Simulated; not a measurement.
# Ir4B4Ba2, r2SCAN: a self-consistent calculation at fixed positions

Program: an electronic-structure code (development build), plane waves with its own PAW datasets. The cell is strained, with displaced atoms. It was generated, and needn't be a real material.

## Input

Lengths are in Å, energies in eV and positions fractional. Keys for the starting density, mixing and convergence are left out.

```yaml
crystal:
  lattice:
    - [0.034392, 7.857084, 0.005411]
    - [3.884824, 0.017196, -0.014624]
    - [1.972206, 1.968948, -5.65972]
  atoms:
    - { symbol: Ir, position: [0.372665, 0.247681, 0.503865] }
    - { symbol: Ir, position: [0.884495, 0.264406, 0.49307] }
    - { symbol: Ir, position: [0.124979, 0.766384, 0.499743] }
    - { symbol: Ir, position: [0.616993, 0.745487, 0.509531] }
    - { symbol: B, position: [0.197964, 0.349414, 0.248048] }
    - { symbol: B, position: [0.693549, 0.37563, 0.235573] }
    - { symbol: B, position: [0.327178, 0.64358, 0.740429] }
    - { symbol: B, position: [0.812711, 0.630973, 0.742505] }
    - { symbol: Ba, position: [0.006441, 0.001106, 0.004591] }
    - { symbol: Ba, position: [0.495317, 0.009999, 0.988607] }
kpoints:
  mp_grid: { grid: [3, 5, 3], shift: [0.0, 0.0, 0.5] }
magnetization:
  spin_polarized: false
scf:
  occupations: { method: fermi_dirac }
hamiltonian:
  pseudopotentials: { kind: paw }
  xc: r2scan
basis:
  ecutwfc: 500
```

## Result

- Free energy: -60349.3415 eV per cell, -6034.9341 eV per atom (its zero depends on the PAW datasets)
- Energy extrapolated to zero smearing: -60349.2422 eV per cell
- Valence electrons: 100
- k-points at the start of the run: 23
- Spin: not polarised

Electrons near each atom are the smooth valence density's integral over a sphere (radii in Å: Ir 1.40, B 1.15, Ba 1.40). The spheres may overlap, only waves up to 11 Å⁻¹ are summed, and the values aren't ionic charges.

| Atom | Electrons |
|---|---|
| Ir 1 | 15.99 |
| Ir 2 | 15.94 |
| Ir 3 | 15.99 |
| Ir 4 | 15.97 |
| B 5 | 2.53 |
| B 6 | 2.37 |
| B 7 | 2.59 |
| B 8 | 2.47 |
| Ba 9 | 7.45 |
| Ba 10 | 7.47 |

Long-wave Fourier components of the smooth valence density, as its integral over the cell times exp(-iG·r), in electrons:

| h k l | d, Å | Re | Im |
|---|---|---|---|
| 1 0 0 | 7.425 | -0.04 | -1.90 |
| 0 0 1 | 5.654 | -43.8 | 0.88 |
| 1 0 1 | 5.436 | -0.34 | -1.19 |
| 1 0 -1 | 3.922 | -0.22 | 2.73 |
| 2 0 0 | 3.712 | 6.81 | 0.35 |
| 2 0 1 | 3.709 | 3.19 | 0.36 |
| 0 1 1 | 3.682 | 3.23 | -0.35 |
| 0 1 0 | 3.665 | 4.86 | -0.34 |
| 1 1 1 | 3.457 | 0.16 | 1.50 |
| 1 -1 0 | 3.426 | 0.75 | -1.52 |
| 1 1 0 | 3.163 | -0.08 | -3.09 |
| 1 -1 -1 | 3.161 | -0.32 | -0.12 |
| 1 0 2 | 2.986 | 0.44 | 0.15 |
| 0 0 2 | 2.827 | 38.3 | -1.01 |

This state isn't known to be the ground state.
